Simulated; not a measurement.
# Rh4S6Ce2, PBE: a self-consistent calculation at fixed positions

Program: an electronic-structure code (development build), plane waves with its own PAW datasets. The cell is a known structure type with other elements put in, then strained and with its atoms displaced. It was generated, and needn't be a real material.

## Input

Lengths are in Å, energies in eV and positions fractional. Keys for the starting density, mixing and convergence are left out.

```yaml
crystal:
  lattice:
    - [6.829747, -0.145085, -0.107838]
    - [-3.540521, 6.097468, -0.081761]
    - [-3.554902, 1.938258, 6.212595]
  atoms:
    - { symbol: Rh, position: [0.00722, 0.491745, 0.511861] }
    - { symbol: Rh, position: [0.503616, 0.002486, 0.488915] }
    - { symbol: Rh, position: [0.004149, 0.00248, 0.503906] }
    - { symbol: S, position: [0.722271, 0.254804, 0.69071] }
    - { symbol: S, position: [0.748146, 0.780102, 0.699336] }
    - { symbol: S, position: [0.207249, 0.265804, 0.680345] }
    - { symbol: S, position: [0.267009, 0.7377, 0.299358] }
    - { symbol: S, position: [0.771514, 0.715234, 0.312871] }
    - { symbol: S, position: [0.263902, 0.217526, 0.308513] }
    - { symbol: Ce, position: [0.704138, 0.289796, 0.107673] }
    - { symbol: Ce, position: [0.306562, 0.692376, 0.908447] }
    - { symbol: Rh, position: [0.495705, 0.495781, 0.502901] }
kpoints:
  mp_grid: { grid: [4, 3, 3], shift: [0.5, 0.0, 0.5] }
magnetization:
  spin_polarized: false
scf:
  occupations: { method: fermi_dirac }
  lower_state_search: "off"
hamiltonian:
  pseudopotentials: { kind: paw }
  xc: pbe
basis:
  ecutwfc: 420
```

## Result

- Free energy: -44183.3309 eV per cell, -3681.9442 eV per atom (its zero depends on the PAW datasets)
- Energy extrapolated to zero smearing: -44182.9605 eV per cell
- Valence electrons: 128
- k-points at the start of the run: 18
- Spin: not polarised

Electrons near each atom are the smooth valence density's integral over a sphere (radii in Å: Rh 1.40, S 1.32, Ce 1.40). The spheres may overlap, only waves up to 11 Å⁻¹ are summed, and the values aren't ionic charges.

| Atom | Electrons |
|---|---|
| Rh 1 | 16.63 |
| Rh 2 | 16.62 |
| Rh 3 | 16.65 |
| S 4 | 5.54 |
| S 5 | 5.50 |
| S 6 | 5.74 |
| S 7 | 5.52 |
| S 8 | 5.51 |
| S 9 | 5.54 |
| Ce 10 | 9.19 |
| Ce 11 | 9.19 |
| Rh 12 | 16.63 |

Long-wave Fourier components of the smooth valence density, as its integral over the cell times exp(-iG·r), in electrons:

| h k l | d, Å | Re | Im |
|---|---|---|---|
| 0 0 1 | 6.197 | -56.3 | -0.17 |
| 0 1 0 | 5.803 | -5.35 | -2.00 |
| 1 -1 -1 | 5.761 | -5.48 | -1.75 |
| 1 0 0 | 5.482 | -5.19 | -0.81 |
| 1 -1 0 | 5.056 | -4.63 | 2.11 |
| 1 0 -1 | 5.054 | -4.55 | -1.80 |
| 0 1 1 | 4.947 | -4.45 | 0.84 |
| 0 1 -1 | 3.764 | -2.55 | 3.59 |
| 1 -1 -2 | 3.696 | -2.47 | 2.05 |
| 1 0 1 | 3.547 | -2.91 | 2.96 |
| 1 -2 -1 | 3.525 | 5.04 | -1.42 |
| 2 -1 -1 | 3.411 | 4.92 | -0.54 |
| 1 1 0 | 3.394 | 4.89 | 0.53 |
| 1 0 -2 | 3.209 | -12.5 | 1.97 |

This state isn't known to be the ground state.
